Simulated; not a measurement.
# K4I3Pd, r2SCAN: a self-consistent calculation at fixed positions

Program: an electronic-structure code (development build), plane waves with its own PAW datasets. The cell is a known structure type with other elements put in, then strained and with its atoms displaced. It was generated, and needn't be a real material.

## Input

Lengths are in Å, energies in eV and positions fractional. Keys for the starting density, mixing and convergence are left out.

```yaml
crystal:
  lattice:
    - [7.21089, -0.003239, 0.022086]
    - [-0.003239, 6.962044, 0.03974]
    - [0.022086, 0.03974, 7.196871]
  atoms:
    - { symbol: K, position: [0.963045, 0.935509, 0.000492] }
    - { symbol: K, position: [0.520407, 0.536614, 0.9977] }
    - { symbol: K, position: [0.539035, 0.918892, 0.47767] }
    - { symbol: K, position: [0.978355, 0.53539, 0.526381] }
    - { symbol: I, position: [0.021409, 0.45958, 0.968522] }
    - { symbol: I, position: [0.986809, 0.998842, 0.547669] }
    - { symbol: I, position: [0.476018, 0.975385, 0.057944] }
    - { symbol: Pd, position: [0.425344, 0.50925, 0.471149] }
kpoints:
  mp_grid: { grid: [3, 3, 3], shift: [0.5, 0.5, 0.0] }
magnetization:
  spin_polarized: false
scf:
  occupations: { method: fermi_dirac }
  lower_state_search: "off"
hamiltonian:
  pseudopotentials: { kind: paw }
  xc: r2scan
basis:
  ecutwfc: 500
```

## Result

- Free energy: -35747.0872 eV per cell, -4468.3859 eV per atom (its zero depends on the PAW datasets)
- Energy extrapolated to zero smearing: -35747.0274 eV per cell
- Valence electrons: 105
- k-points at the start of the run: 14
- Spin: not polarised

Electrons near each atom are the smooth valence density's integral over a sphere (radii in Å: K 1.40, I 1.40, Pd 1.40). The spheres may overlap, only waves up to 11 Å⁻¹ are summed, and the values aren't ionic charges.

| Atom | Electrons |
|---|---|
| K 1 | 7.82 |
| K 2 | 7.82 |
| K 3 | 7.86 |
| K 4 | 7.83 |
| I 5 | 15.14 |
| I 6 | 15.15 |
| I 7 | 15.16 |
| Pd 8 | 17.12 |

Long-wave Fourier components of the smooth valence density, as its integral over the cell times exp(-iG·r), in electrons:

| h k l | d, Å | Re | Im |
|---|---|---|---|
| 1 0 0 | 7.211 | 0.52 | -4.98 |
| 0 0 1 | 7.196 | -1.47 | -0.63 |
| 0 1 0 | 6.962 | -2.17 | 9.89 |
| 1 0 1 | 5.109 | -1.25 | 18.2 |
| 1 0 -1 | 5.078 | 2.59 | -14.5 |
| 0 1 1 | 5.032 | 3.55 | -5.75 |
| 1 -1 0 | 5.011 | 2.52 | 16.0 |
| 1 1 0 | 5.006 | -0.62 | 2.01 |
| 0 1 -1 | 4.976 | -0.03 | -0.23 |
| 1 1 1 | 4.133 | -26.3 | -6.03 |
| 1 -1 -1 | 4.120 | -26.0 | -9.27 |
| 1 -1 1 | 4.105 | -23.8 | -2.31 |
| 1 1 -1 | 4.086 | -24.8 | -12.2 |
| 2 0 0 | 3.605 | 63.5 | 13.0 |

This state isn't known to be the ground state.
